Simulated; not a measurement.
# NCH3, PBE: a self-consistent calculation at fixed positions

Program: an electronic-structure code (development build), plane waves with its own PAW datasets. The system is an isolated atom, molecule or cluster in a periodic box.

## Input

Lengths are in Å, energies in eV and positions fractional. Keys for the starting density, mixing and convergence are left out.

```yaml
crystal:
  lattice:
    - [9.480949, 0.0, 0.0]
    - [0.0, 10.408144, 0.0]
    - [0.0, 0.0, 9.741793]
  atoms:
    - { symbol: "N", position: [0.502460818, 0.55990344, 0.475343803] }
    - { symbol: C, position: [0.413467116, 0.439279983, 0.515880182], spin: 2.0 }
    - { symbol: H, position: [0.586532884, 0.527581552, 0.433291997] }
    - { symbol: H, position: [0.439745119, 0.601371972, 0.399897587] }
    - { symbol: H, position: [0.454472394, 0.398628028, 0.600102413] }
kpoints:
  mp_grid: { grid: [1, 1, 1], shift: [0.0, 0.0, 0.0] }
magnetization:
  spin_polarized: true
scf:
  occupations: { method: fermi_dirac, width: 0.0194 }
hamiltonian:
  pseudopotentials: { kind: paw }
  xc: pbe
basis:
  ecutwfc: 420
```

## Result

- Free energy: -678.7097 eV per cell, -135.7419 eV per atom (its zero depends on the PAW datasets)
- Energy extrapolated to zero smearing: -678.7097 eV per cell
- Valence electrons: 12
- k-points at the start of the run: 1
- Spin: collinear
- Total spin moment of the cell: about 0.0 μB

Electrons near each atom are the smooth valence density's integral over a sphere (radii in Å: N 1.02, C 1.06, H 0.66). The spheres may overlap, only waves up to 11 Å⁻¹ are summed, and the values aren't ionic charges. The spin moments are the program's own, from other spheres that don't overlap.

| Atom | Electrons | Spin moment, μB |
|---|---|---|
| N 1 | 5.33 | -0.03 |
| C 2 | 3.83 | 0.02 |
| H 3 | 1.07 | 0.01 |
| H 4 | 0.92 | 0.00 |
| H 5 | 1.00 | -0.01 |

Long-wave Fourier components of the smooth valence density, as its integral over the cell times exp(-iG·r), in electrons:

| h k l | d, Å | Re | Im |
|---|---|---|---|
| 0 1 0 | 10.408 | -10.5 | 0.48 |
| 0 0 1 | 9.742 | -11.0 | -0.66 |
| 1 0 0 | 9.481 | -10.6 | -2.15 |
| 0 1 1 | 7.112 | 10.6 | 0.15 |
| 0 1 -1 | 7.112 | 8.66 | -1.10 |
| 1 1 0 | 7.009 | 8.36 | 1.10 |
| 1 -1 0 | 7.009 | 10.1 | 2.51 |
| 1 0 1 | 6.794 | 9.94 | 2.59 |
| 1 0 -1 | 6.794 | 9.37 | 1.33 |
| 1 1 1 | 5.689 | -8.81 | -1.75 |
| 1 1 -1 | 5.689 | -6.52 | -0.19 |
| 1 -1 1 | 5.689 | -8.67 | -2.75 |
| 1 -1 -1 | 5.689 | -9.93 | -1.92 |
| 0 2 0 | 5.204 | 6.81 | -0.92 |

This state isn't known to be the ground state.
